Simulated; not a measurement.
# Pb2Pd2O4, PBE with spin-orbit coupling: a self-consistent calculation at fixed positions

Program: an electronic-structure code (development build), plane waves with its own PAW datasets. The cell matches entry 2002191 of the Crystallography Open Database, at 1.038 times its volume per atom.

## Input

Lengths are in Å, energies in eV and positions fractional. Keys for the starting density, mixing and convergence are left out.

```yaml
crystal:
  lattice:
    - [0.0, 0.0, 4.717795]
    - [4.788663, -2.765377, 2.358897]
    - [4.788663, 2.765377, -2.358897]
  atoms:
    - { symbol: Pb, position: [0.0247, 0.75, 0.25] }
    - { symbol: Pb, position: [0.9753, 0.25, 0.75] }
    - { symbol: Pd, position: [0.5, 0.0, 0.5], spin: 1, spin_axis: [0.79653, 0.45998, -0.39237] }
    - { symbol: Pd, position: [0.5, 0.5, 0.0], spin: 1, spin_axis: [0.79653, 0.45998, -0.39237] }
    - { symbol: O, position: [0.0, 0.354, 0.354] }
    - { symbol: O, position: [0.5, 0.146, 0.146] }
    - { symbol: O, position: [0.0, 0.646, 0.646] }
    - { symbol: O, position: [0.5, 0.854, 0.854] }
kpoints:
  mp_grid: { grid: [5, 4, 4], shift: [0.5, 0.0, 0.0] }
magnetization:
  noncollinear: true
  spin_orbit: true
scf:
  occupations: { method: fermi_dirac }
hamiltonian:
  pseudopotentials: { kind: paw_fr }
  xc: pbe
basis:
  ecutwfc: 420
```

## Result

- Free energy: -40105.7967 eV per cell, -5013.2246 eV per atom (its zero depends on the PAW datasets)
- Energy extrapolated to zero smearing: -40105.7850 eV per cell
- Valence electrons: 88
- k-points at the start of the run: 42
- Spin: spinor wavefunctions, with every site's spin moment under 0.01 μB

Electrons near each atom are the smooth valence density's integral over a sphere (radii in Å: Pb 1.40, Pd 1.40, O 0.95). The spheres may overlap, only waves up to 11 Å⁻¹ are summed, and the values aren't ionic charges.

| Atom | Electrons |
|---|---|
| Pb 1 | 11.97 |
| Pb 2 | 11.97 |
| Pd 3 | 17.39 |
| Pd 4 | 17.39 |
| O 5 | 5.61 |
| O 6 | 5.61 |
| O 7 | 5.61 |
| O 8 | 5.61 |

Long-wave Fourier components of the smooth valence density, as the integral over the cell of the density times exp(-iG·r), in electrons:

| h k l | d, Å | Re | Im |
|---|---|---|---|
| 0 1 1 | 4.789 | -14.4 | 0.00 |
| 1 0 -1 | 4.232 | -9.42 | 0.00 |
| 1 1 0 | 4.232 | -9.42 | 0.00 |
| 1 0 0 | 3.589 | -8.79 | 0.00 |
| 1 1 -1 | 3.589 | 8.79 | 0.00 |
| 1 1 1 | 2.872 | 36.4 | 0.00 |
| 1 -1 -1 | 2.872 | 36.4 | 0.00 |
| 1 0 -2 | 2.872 | -36.4 | 0.00 |
| 1 2 0 | 2.872 | -36.4 | 0.00 |
| 0 1 -1 | 2.765 | -18.7 | 0.00 |
| 1 -1 -2 | 2.644 | 16.8 | 0.00 |
| 1 2 1 | 2.644 | 16.8 | 0.00 |
| 0 0 2 | 2.395 | 3.56 | 0.00 |
| 0 2 0 | 2.395 | 3.56 | 0.00 |

This state isn't known to be the ground state.
